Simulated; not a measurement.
# IrK2Cl6, a composed functional: a self-consistent calculation at fixed positions

Program: an electronic-structure code (development build), plane waves with its own PAW datasets. The cell is a slab in vacuum. It was generated, and needn't be a real material.

## Input

Lengths are in Å, energies in eV and positions fractional. Keys for the starting density, mixing and convergence are left out.

```yaml
crystal:
  lattice:
    - [9.211091, 0.0, 0.0]
    - [-0.181854, -6.611747, 0.0]
    - [0.0, 0.0, 18.81881614]
  atoms:
    - { symbol: Ir, position: [0.381429, 0.62993, 0.54582198] }
    - { symbol: K, position: [0.632637, 0.127489, 0.54766272] }
    - { symbol: K, position: [0.13184, 0.133395, 0.54718347] }
    - { symbol: Cl, position: [0.881669, 0.365396, 0.45465877] }
    - { symbol: Cl, position: [0.383201, 0.860042, 0.46415184] }
    - { symbol: Cl, position: [0.385378, 0.380871, 0.46359558] }
    - { symbol: Cl, position: [0.888532, 0.887154, 0.4516756] }
    - { symbol: Cl, position: [0.620866, 0.639594, 0.5483244] }
    - { symbol: Cl, position: [0.143461, 0.636983, 0.54757973] }
kpoints:
  mp_grid: { grid: [2, 3, 1], shift: [0.5, 0.0, 0.0] }
magnetization:
  spin_polarized: false
scf:
  occupations: { method: cold, width: 0.0167 }
  lower_state_search: "off"
hamiltonian:
  pseudopotentials: { kind: paw }
  xc: { exchange: { rpw86: 0.14, b88: 0.86 }, correlation: pbe }
efield:
  axis: 3
  dipole_correction: true
basis:
  ecutwfc: 420
```

## Result

- Free energy: -21583.0519 eV per cell, -2398.1169 eV per atom (its zero depends on the PAW datasets)
- Energy extrapolated to zero smearing: -21583.0513 eV per cell
- Valence electrons: 77
- k-points at the start of the run: 3
- Spin: not polarised

Electrons near each atom are the smooth valence density's integral over a sphere (radii in Å: Ir 1.40, K 1.40, Cl 1.28). The spheres may overlap, only waves up to 11 Å⁻¹ are summed, and the values aren't ionic charges.

| Atom | Electrons |
|---|---|
| Ir 1 | 16.32 |
| K 2 | 7.80 |
| K 3 | 7.80 |
| Cl 4 | 6.03 |
| Cl 5 | 6.31 |
| Cl 6 | 6.22 |
| Cl 7 | 6.02 |
| Cl 8 | 6.33 |
| Cl 9 | 6.33 |

Long-wave Fourier components of the smooth valence density, as the integral over the cell of the density times exp(-iG·r), in electrons:

| h k l | d, Å | Re | Im |
|---|---|---|---|
| 0 0 1 | 18.819 | -72.7 | 6.58 |
| 0 0 2 | 9.409 | 60.7 | -12.0 |
| 1 0 0 | 9.208 | -11.9 | -11.1 |
| 1 0 1 | 8.271 | 15.2 | 6.45 |
| 1 0 -1 | 8.271 | 7.70 | 14.9 |
| 0 1 0 | 6.612 | -8.00 | 9.34 |
| 1 0 2 | 6.581 | -16.8 | -1.81 |
| 1 0 -2 | 6.581 | -3.29 | -17.0 |
| 0 0 3 | 6.273 | -43.7 | 15.5 |
| 0 1 1 | 6.238 | 4.80 | -11.1 |
| 0 1 -1 | 6.238 | 10.2 | -6.31 |
| 1 -1 0 | 5.442 | 0.20 | 16.6 |
| 0 1 2 | 5.410 | -1.32 | 11.3 |
| 0 1 -2 | 5.410 | -11.0 | 2.74 |

This state isn't known to be the ground state.
